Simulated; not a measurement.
# P2B2, PBE0: a self-consistent calculation at fixed positions

Program: an electronic-structure code (development build), plane waves with its own PAW datasets. The cell is a crystal's, with a point defect. It was generated, and needn't be a real material.

## Input

Lengths are in Å, energies in eV and positions fractional. Keys for the starting density, mixing and convergence are left out.

```yaml
crystal:
  lattice:
    - [-2.306869, 0.015828, 2.337561]
    - [2.290531, 0.026309, 2.321223]
    - [0.010481, 4.668566, 0.042137]
  atoms:
    - { symbol: P, position: [0.033418, 0.474575, 0.236364] }
    - { symbol: B, position: [0.495829, 0.038518, 0.729409] }
    - { symbol: B, position: [0.013734, 0.00421, 0.978617] }
    - { symbol: P, position: [0.5196, 0.46672, 0.491716] }
kpoints:
  mp_grid: { grid: [4, 4, 3], shift: [0, 0, 0] }
magnetization:
  spin_polarized: false
scf:
  occupations: { method: cold, width: 0.0305 }
hamiltonian:
  pseudopotentials: { kind: paw }
  xc: pbe0
basis:
  ecutwfc: 420
```

## Result

The hybrid ran on the mesh above. Its free energy and density were then corrected to a 6×6×4 mesh, by adding the change that a PBE run showed between the two meshes.

- Free energy: -1823.4484 eV per cell, -455.8621 eV per atom (its zero depends on the PAW datasets)
- Valence electrons: 16
- k-points at the start of the run: 26
- Spin: not polarised

Electrons near each atom are the smooth valence density's integral over a sphere (radii in Å: P 1.39, B 1.15). The spheres may overlap, only waves up to 11 Å⁻¹ are summed, and the values aren't ionic charges.

| Atom | Electrons |
|---|---|
| P 1 | 5.39 |
| B 2 | 3.02 |
| B 3 | 2.83 |
| P 4 | 5.53 |

Long-wave Fourier components of the smooth valence density, as its integral over the cell times exp(-iG·r), in electrons:

| h k l | d, Å | Re | Im |
|---|---|---|---|
| 0 0 1 | 4.668 | -0.99 | -0.82 |
| 1 0 0 | 3.284 | -0.06 | -0.36 |
| 0 1 0 | 3.260 | -0.81 | -1.20 |
| 1 0 1 | 2.698 | 2.54 | -2.57 |
| 0 1 1 | 2.693 | 2.31 | 2.99 |
| 1 0 -1 | 2.674 | 2.95 | 1.98 |
| 0 1 -1 | 2.653 | 2.08 | -2.37 |
| 0 0 2 | 2.334 | -0.02 | -0.05 |
| 1 1 0 | 2.329 | -0.01 | 0.22 |
| 1 -1 0 | 2.299 | 0.02 | -0.24 |
| 1 1 1 | 2.099 | -0.06 | -0.17 |
| 1 1 -1 | 2.069 | 0.17 | -0.17 |
| 1 -1 -1 | 2.066 | -0.27 | 0.21 |
| 1 -1 1 | 2.058 | 0.43 | 0.16 |

This state isn't known to be the ground state.
